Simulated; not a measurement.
# Ba2BiYO6, r2SCAN with spin-orbit coupling: a self-consistent calculation at fixed positions

Program: an electronic-structure code (development build), plane waves with its own PAW datasets. The cell matches entry 2002487 of the Crystallography Open Database, at 1.043 times its volume per atom.

## Input

Lengths are in Å, energies in eV and positions fractional. Keys for the starting density, mixing and convergence are left out.

```yaml
crystal:
  lattice:
    - [0.0, 4.34467, 4.34467]
    - [4.34467, 0.0, 4.34467]
    - [4.34467, 4.34467, 0.0]
  atoms:
    - { symbol: Ba, position: [0.25, 0.25, 0.25] }
    - { symbol: Ba, position: [0.75, 0.75, 0.75] }
    - { symbol: Bi, position: [0.0, 0.0, 0.0] }
    - { symbol: "Y", position: [0.5, 0.5, 0.5] }
    - { symbol: O, position: [0.754, 0.246, 0.246] }
    - { symbol: O, position: [0.246, 0.754, 0.246] }
    - { symbol: O, position: [0.246, 0.754, 0.754] }
    - { symbol: O, position: [0.754, 0.246, 0.754] }
    - { symbol: O, position: [0.246, 0.246, 0.754] }
    - { symbol: O, position: [0.754, 0.754, 0.246] }
kpoints:
  mp_grid: { grid: [4, 4, 4], shift: [0.0, 0.0, 0.0] }
magnetization:
  noncollinear: true
  spin_orbit: true
scf:
  occupations: { method: cold, width: 0.0741 }
hamiltonian:
  pseudopotentials: { kind: paw_fr }
  xc: r2scan
basis:
  ecutwfc: 500
```

## Result

- Free energy: -31556.3340 eV per cell, -3155.6334 eV per atom (its zero depends on the PAW datasets)
- Energy extrapolated to zero smearing: -31556.3340 eV per cell
- Valence electrons: 82
- k-points at the start of the run: 8
- Spin: spinor wavefunctions, with every site's spin moment under 0.01 μB

Electrons near each atom are the smooth valence density's integral over a sphere (radii in Å: Ba 1.40, Bi 1.40, Y 1.40, O 0.95). The spheres may overlap, only waves up to 11 Å⁻¹ are summed, and the values aren't ionic charges.

| Atom | Electrons |
|---|---|
| Ba 1 | 7.30 |
| Ba 2 | 7.30 |
| Bi 3 | 13.02 |
| Y 4 | 9.16 |
| O 5 | 5.68 |
| O 6 | 5.68 |
| O 7 | 5.68 |
| O 8 | 5.68 |
| O 9 | 5.68 |
| O 10 | 5.68 |

Long-wave Fourier components of the smooth valence density, as its integral over the cell times exp(-iG·r), in electrons:

| h k l | d, Å | Re | Im |
|---|---|---|---|
| 0 0 1 | 5.017 | 4.17 | 0.00 |
| 0 1 0 | 5.017 | 4.17 | 0.00 |
| 1 0 0 | 5.017 | 4.17 | 0.00 |
| 1 1 1 | 5.017 | 4.17 | 0.00 |
| 0 1 1 | 4.345 | 17.2 | 0.00 |
| 1 0 1 | 4.345 | 17.2 | 0.00 |
| 1 1 0 | 4.345 | 17.2 | 0.00 |
| 0 1 -1 | 3.072 | 11.2 | 0.00 |
| 1 0 -1 | 3.072 | 11.2 | 0.00 |
| 1 1 2 | 3.072 | 11.2 | 0.00 |
| 1 2 1 | 3.072 | 11.2 | 0.00 |
| 1 -1 0 | 3.072 | 11.2 | 0.00 |
| 2 1 1 | 3.072 | 11.2 | 0.00 |
| 0 1 2 | 2.620 | 2.02 | 0.00 |

This state isn't known to be the ground state.
